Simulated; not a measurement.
# H4I6O2K2, a composed functional: a self-consistent calculation at fixed positions

Program: an electronic-structure code (development build), plane waves with its own PAW datasets. The cell is a slab in vacuum. It was generated, and needn't be a real material.

## Input

Lengths are in Å, energies in eV and positions fractional. Keys for the starting density, mixing and convergence are left out.

```yaml
crystal:
  lattice:
    - [8.578688, 0.0, 0.0]
    - [0.118442, -10.240043, 0.0]
    - [0.0, 0.0, 20.52814167]
  atoms:
    - { symbol: H, position: [0.378794, 0.793689, 0.46359336] }
    - { symbol: H, position: [0.884304, 0.213604, 0.57645671] }
    - { symbol: H, position: [0.343631, 0.65448, 0.46267084] }
    - { symbol: H, position: [0.852734, 0.356956, 0.57440454] }
    - { symbol: I, position: [0.005385, 0.034662, 0.46414051] }
    - { symbol: I, position: [0.513106, 0.97375, 0.57780691] }
    - { symbol: O, position: [0.297814, 0.734922, 0.46623438] }
    - { symbol: O, position: [0.803337, 0.27455, 0.5800457] }
    - { symbol: I, position: [0.419714, 0.462065, 0.58593427] }
    - { symbol: I, position: [0.907718, 0.550962, 0.47291186] }
    - { symbol: K, position: [0.136247, 0.768508, 0.58210352] }
    - { symbol: K, position: [0.629807, 0.239569, 0.46806811] }
    - { symbol: I, position: [0.203696, 0.246296, 0.41406573] }
    - { symbol: I, position: [0.711435, 0.760676, 0.5263374] }
kpoints:
  mp_grid: { grid: [2, 2, 1], shift: [0.5, 0.5, 0.0] }
magnetization:
  spin_polarized: false
scf:
  occupations: { method: methfessel_paxton, width: 0.0603 }
  lower_state_search: "off"
hamiltonian:
  pseudopotentials: { kind: paw }
  xc:
    exchange: { pbe: { weight: 1.0, kappa: 0.59, mu: 0.1102 } }
    correlation: lyp
efield:
  axis: 3
  dipole_correction: true
basis:
  ecutwfc: 420
```

## Result

- Free energy: -48621.2785 eV per cell, -3472.9485 eV per atom (its zero depends on the PAW datasets)
- Energy extrapolated to zero smearing: -48621.2787 eV per cell
- Valence electrons: 136
- k-points at the start of the run: 2
- Spin: not polarised

Electrons near each atom are the smooth valence density's integral over a sphere (radii in Å: H 0.66, I 1.40, O 0.95, K 1.40). The spheres may overlap, only waves up to 11 Å⁻¹ are summed, and the values aren't ionic charges.

| Atom | Electrons |
|---|---|
| H 1 | 1.16 |
| H 2 | 1.15 |
| H 3 | 1.20 |
| H 4 | 1.07 |
| I 5 | 14.96 |
| I 6 | 15.04 |
| O 7 | 6.05 |
| O 8 | 6.00 |
| I 9 | 15.01 |
| I 10 | 15.03 |
| K 11 | 7.77 |
| K 12 | 7.78 |
| I 13 | 14.96 |
| I 14 | 14.95 |

Long-wave Fourier components of the smooth valence density, as its integral over the cell times exp(-iG·r), in electrons:

| h k l | d, Å | Re | Im |
|---|---|---|---|
| 0 0 1 | 20.528 | -124 | 8.76 |
| 0 0 2 | 10.264 | 92.4 | -13.5 |
| 0 1 0 | 10.240 | 1.32 | 0.32 |
| 0 1 1 | 9.163 | -11.7 | -4.19 |
| 0 1 -1 | 9.163 | 8.78 | -0.80 |
| 1 0 0 | 8.578 | -0.03 | 1.54 |
| 1 0 1 | 7.915 | -8.05 | -21.8 |
| 1 0 -1 | 7.915 | 4.51 | 13.4 |
| 0 1 2 | 7.249 | 19.2 | 10.6 |
| 0 1 -2 | 7.249 | -15.7 | 5.52 |
| 0 0 3 | 6.843 | -51.5 | 11.9 |
| 1 1 0 | 6.614 | -8.70 | -1.88 |
| 1 0 2 | 6.582 | 17.2 | 41.3 |
| 1 0 -2 | 6.582 | -4.52 | -19.2 |

This state isn't known to be the ground state.
